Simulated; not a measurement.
# Co2P2S2, PBE with spin-orbit coupling: a self-consistent calculation at fixed positions

Program: an electronic-structure code (development build), plane waves with its own PAW datasets. The cell is a known structure type with other elements put in, at an estimated volume. It was generated, and needn't be a real material.

## Input

Lengths are in Å, energies in eV and positions fractional. Keys for the starting density, mixing and convergence are left out.

```yaml
crystal:
  lattice:
    - [0.0, 0.0, 4.58218431]
    - [3.33408455, 0.0, 0.0]
    - [1.66704177, 5.76046056, -2.29109215]
  atoms:
    - { symbol: Co, position: [0.6232, 0.8768, 0.2464], spin: 3, spin_axis: [0.25968, 0.89733, -0.35689] }
    - { symbol: Co, position: [0.3768, 0.1232, 0.7536], spin: -3, spin_axis: [0.25968, 0.89733, -0.35689] }
    - { symbol: P, position: [0.235, 0.5, 0.0] }
    - { symbol: P, position: [0.765, 0.5, 0.0] }
    - { symbol: S, position: [0.212, 0.788, 0.424] }
    - { symbol: S, position: [0.788, 0.212, 0.576] }
kpoints:
  mp_grid: { grid: [4, 6, 3], shift: [0.5, 0.0, 0.0] }
magnetization:
  noncollinear: true
  spin_orbit: true
scf:
  occupations: { method: fermi_dirac }
hamiltonian:
  pseudopotentials: { kind: paw_fr }
  xc: pbe
basis:
  ecutwfc: 420
```

## Result

- Free energy: -13567.6462 eV per cell, -2261.2744 eV per atom (its zero depends on the PAW datasets)
- Energy extrapolated to zero smearing: -13567.5714 eV per cell
- Valence electrons: 56
- k-points at the start of the run: 72
- Spin: spinor wavefunctions
- Total spin moment of the cell: about (0.0, 0.0, 0.0) μB

Electrons near each atom are the smooth valence density's integral over a sphere (radii in Å: Co 1.39, P 1.39, S 1.32). The spheres may overlap, only waves up to 11 Å⁻¹ are summed, and the values aren't ionic charges. The spin moments are the program's own, under a smooth weight round each atom that overlaps its neighbours', so an atom can show some of a neighbour's spin and they needn't add up to the total.

| Atom | Electrons | Spin moment (x, y, z), μB |
|---|---|---|
| Co 1 | 16.64 | 0.08, 0.27, -0.11 |
| Co 2 | 16.64 | -0.08, -0.27, 0.11 |
| P 3 | 4.71 | 0.00, 0.00, 0.00 |
| P 4 | 4.71 | 0.00, 0.00, 0.00 |
| S 5 | 5.18 | 0.00, 0.01, 0.00 |
| S 6 | 5.18 | 0.00, -0.01, 0.00 |

Long-wave Fourier components of the smooth valence density, as its integral over the cell times exp(-iG·r), in electrons:

| h k l | d, Å | Re | Im |
|---|---|---|---|
| 0 0 1 | 5.761 | -0.28 | 0.00 |
| 1 0 0 | 4.258 | -18.2 | 0.00 |
| 1 0 -1 | 4.258 | -18.2 | 0.00 |
| 0 1 0 | 3.203 | 16.0 | 0.00 |
| 0 1 1 | 3.203 | 16.0 | 0.00 |
| 1 0 1 | 2.943 | 14.0 | 0.00 |
| 1 0 -2 | 2.943 | 14.0 | 0.00 |
| 0 0 2 | 2.880 | -18.8 | 0.00 |
| 1 1 0 | 2.696 | -19.8 | 0.00 |
| 1 -1 -1 | 2.696 | -19.8 | 0.00 |
| 0 1 -1 | 2.518 | -19.9 | 0.00 |
| 0 1 2 | 2.518 | -19.9 | 0.00 |
| 1 -1 0 | 2.442 | -3.59 | 0.00 |
| 1 1 -1 | 2.442 | -3.59 | 0.00 |

This state isn't known to be the ground state.
